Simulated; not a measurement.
# Dy4Tl4Pb2, r2SCAN: a self-consistent calculation at fixed positions

Program: an electronic-structure code (development build), plane waves with its own PAW datasets. The cell is a known structure type with other elements put in, then strained and with its atoms displaced. It was generated, and needn't be a real material.

## Input

Lengths are in Å, energies in eV and positions fractional. Keys for the starting density, mixing and convergence are left out.

```yaml
crystal:
  lattice:
    - [7.700582, -0.322212, -0.027828]
    - [-0.322212, 7.962436, 0.01674]
    - [-0.017012, 0.010234, 4.793071]
  atoms:
    - { symbol: Dy, position: [0.164931, 0.672952, 0.501866] }
    - { symbol: Dy, position: [0.322367, 0.182107, 0.506475] }
    - { symbol: Dy, position: [0.827448, 0.330776, 0.508866] }
    - { symbol: Dy, position: [0.675729, 0.829493, 0.479075] }
    - { symbol: Tl, position: [0.626923, 0.131276, 0.991306] }
    - { symbol: Tl, position: [0.875178, 0.629515, 0.997115] }
    - { symbol: Tl, position: [0.364309, 0.869198, 0.994669] }
    - { symbol: Tl, position: [0.133018, 0.36706, 0.005654] }
    - { symbol: Pb, position: [2.5e-05, 0.00017, 0.994118] }
    - { symbol: Pb, position: [0.506234, 0.505474, 0.006643] }
kpoints:
  mp_grid: { grid: [3, 3, 4], shift: [0.5, 0.5, 0.5] }
magnetization:
  spin_polarized: false
scf:
  occupations: { method: fermi_dirac }
  lower_state_search: standard
hamiltonian:
  pseudopotentials: { kind: paw }
  xc: r2scan
basis:
  ecutwfc: 500
```

## Result

- Free energy: -112134.0013 eV per cell, -11213.4001 eV per atom (its zero depends on the PAW datasets)
- Energy extrapolated to zero smearing: -112133.3051 eV per cell
- Valence electrons: 160
- k-points at the start of the run: 18
- Spin: not polarised

Electrons near each atom are the smooth valence density's integral over a sphere (radii in Å: Dy 1.40, Tl 1.40, Pb 1.40). The spheres may overlap, only waves up to 11 Å⁻¹ are summed, and the values aren't ionic charges.

| Atom | Electrons |
|---|---|
| Dy 1 | 17.76 |
| Dy 2 | 17.73 |
| Dy 3 | 17.76 |
| Dy 4 | 17.73 |
| Tl 5 | 11.47 |
| Tl 6 | 11.48 |
| Tl 7 | 11.47 |
| Tl 8 | 11.47 |
| Pb 9 | 12.10 |
| Pb 10 | 12.09 |

Long-wave Fourier components of the smooth valence density, as its integral over the cell times exp(-iG·r), in electrons:

| h k l | d, Å | Re | Im |
|---|---|---|---|
| 0 1 0 | 7.942 | -1.06 | -0.17 |
| 1 0 0 | 7.681 | 1.88 | -0.04 |
| 1 -1 0 | 5.763 | -10.7 | -1.07 |
| 1 1 0 | 5.308 | -12.4 | 0.76 |
| 0 0 1 | 4.793 | -3.31 | 0.28 |
| 0 1 1 | 4.111 | 3.67 | 0.81 |
| 0 1 -1 | 4.097 | -1.73 | 0.37 |
| 1 0 -1 | 4.079 | -2.44 | -1.66 |
| 1 0 1 | 4.054 | 0.11 | 0.80 |
| 0 2 0 | 3.971 | -17.6 | 0.97 |
| 2 0 0 | 3.841 | -16.4 | -1.72 |
| 1 -1 -1 | 3.700 | 11.4 | 2.32 |
| 1 -1 1 | 3.671 | 16.3 | -2.66 |
| 1 -2 0 | 3.652 | 16.5 | 2.86 |

This state isn't known to be the ground state.
